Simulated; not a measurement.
# Fe4C4O12, PBE +U: a self-consistent calculation at fixed positions

Program: an electronic-structure code (development build), plane waves with its own PAW datasets. The cell is a known structure type with other elements put in, at an estimated volume. It was generated, and needn't be a real material.

## Input

Lengths are in Å, energies in eV and positions fractional. Keys for the starting density, mixing and convergence are left out.

```yaml
crystal:
  lattice:
    - [2.3522812, 4.07427159, 0.0]
    - [-4.7045624, 5.43235908, 5.01057265]
    - [2.3522812, 1.35808749, 5.01057265]
  atoms:
    - { symbol: Fe, position: [0.0, 0.0, 0.0] }
    - { symbol: Fe, position: [0.5, 0.5, 0.5] }
    - { symbol: Fe, position: [0.25, 0.25, 0.25] }
    - { symbol: Fe, position: [0.75, 0.75, 0.75] }
    - { symbol: C, position: [0.125, 0.625, 0.125] }
    - { symbol: C, position: [0.625, 0.125, 0.625] }
    - { symbol: C, position: [0.375, 0.875, 0.375] }
    - { symbol: C, position: [0.875, 0.375, 0.875] }
    - { symbol: O, position: [0.3451, 0.125, 0.625] }
    - { symbol: O, position: [0.8451, 0.625, 0.125] }
    - { symbol: O, position: [0.26495, 0.48505, 0.26495] }
    - { symbol: O, position: [0.76495, 0.98505, 0.76495] }
    - { symbol: O, position: [0.26495, 0.76495, 0.98505] }
    - { symbol: O, position: [0.76495, 0.26495, 0.48505] }
    - { symbol: O, position: [0.1549, 0.375, 0.875] }
    - { symbol: O, position: [0.6549, 0.875, 0.375] }
    - { symbol: O, position: [0.23505, 0.01495, 0.23505] }
    - { symbol: O, position: [0.73505, 0.51495, 0.73505] }
    - { symbol: O, position: [0.23505, 0.73505, 0.51495] }
    - { symbol: O, position: [0.73505, 0.23505, 0.01495] }
kpoints:
  mp_grid: { grid: [4, 3, 4], shift: [0.0, 0.0, 0.0] }
magnetization:
  spin_polarized: true
scf:
  occupations: { method: fermi_dirac, width: 0.0392 }
hamiltonian:
  pseudopotentials: { kind: paw }
  xc: pbe
  hubbard:
    projectors: all-electron-ortho-atomic
    sites: [{ species: Fe, l: d, u_eff: 4.02 }]
basis:
  ecutwfc: 420
```

## Result

- Free energy: -25725.7514 eV per cell, -1286.2876 eV per atom (its zero depends on the PAW datasets)
- Energy extrapolated to zero smearing: -25725.7514 eV per cell
- Valence electrons: 152
- k-points at the start of the run: 26
- Spin: collinear
- Total spin moment of the cell: about 0.0 μB

Electrons near each atom are the smooth valence density's integral over a sphere (radii in Å: Fe 1.40, C 1.06, O 0.95). The spheres may overlap, only waves up to 11 Å⁻¹ are summed, and the values aren't ionic charges. The spin moments are the program's own, from other spheres that don't overlap.

| Atom | Electrons | Spin moment, μB |
|---|---|---|
| Fe 1 | 15.38 | -3.45 |
| Fe 2 | 15.38 | -3.45 |
| Fe 3 | 15.38 | 3.45 |
| Fe 4 | 15.38 | 3.45 |
| C 5 | 5.61 | 0.00 |
| C 6 | 5.61 | 0.00 |
| C 7 | 5.61 | 0.00 |
| C 8 | 5.61 | 0.00 |
| O 9 | 5.95 | 0.00 |
| O 10 | 5.95 | 0.00 |
| O 11 | 5.95 | 0.00 |
| O 12 | 5.95 | 0.00 |
| O 13 | 5.95 | 0.00 |
| O 14 | 5.95 | 0.00 |
| O 15 | 5.95 | 0.00 |
| O 16 | 5.95 | 0.00 |
| O 17 | 5.95 | 0.00 |
| O 18 | 5.95 | 0.00 |
| O 19 | 5.95 | 0.00 |
| O 20 | 5.95 | 0.00 |

Long-wave Fourier components of the smooth valence density, as its integral over the cell times exp(-iG·r), in electrons:

| h k l | d, Å | Re | Im |
|---|---|---|---|
| 1 1 0 | 3.932 | 0.06 | 0.00 |
| 1 0 1 | 3.932 | -0.06 | 0.00 |
| 0 1 -1 | 3.582 | 27.3 | 0.00 |
| 1 -1 0 | 3.582 | 27.5 | 0.00 |
| 1 2 1 | 3.582 | 27.5 | 0.00 |
| 1 0 -1 | 2.762 | 60.9 | 0.00 |
| 1 1 2 | 2.762 | 60.9 | 0.00 |
| 0 3 1 | 2.762 | 60.9 | 0.00 |
| 0 2 2 | 2.505 | -12.5 | 0.00 |
| 1 3 2 | 2.419 | -0.36 | 0.00 |
| 1 -2 -1 | 2.419 | 0.36 | 0.00 |
| 2 1 1 | 2.352 | 25.2 | 0.00 |
| 1 3 0 | 2.352 | 25.1 | 0.00 |
| 1 -2 1 | 2.352 | 25.1 | 0.00 |

This state isn't known to be the ground state.
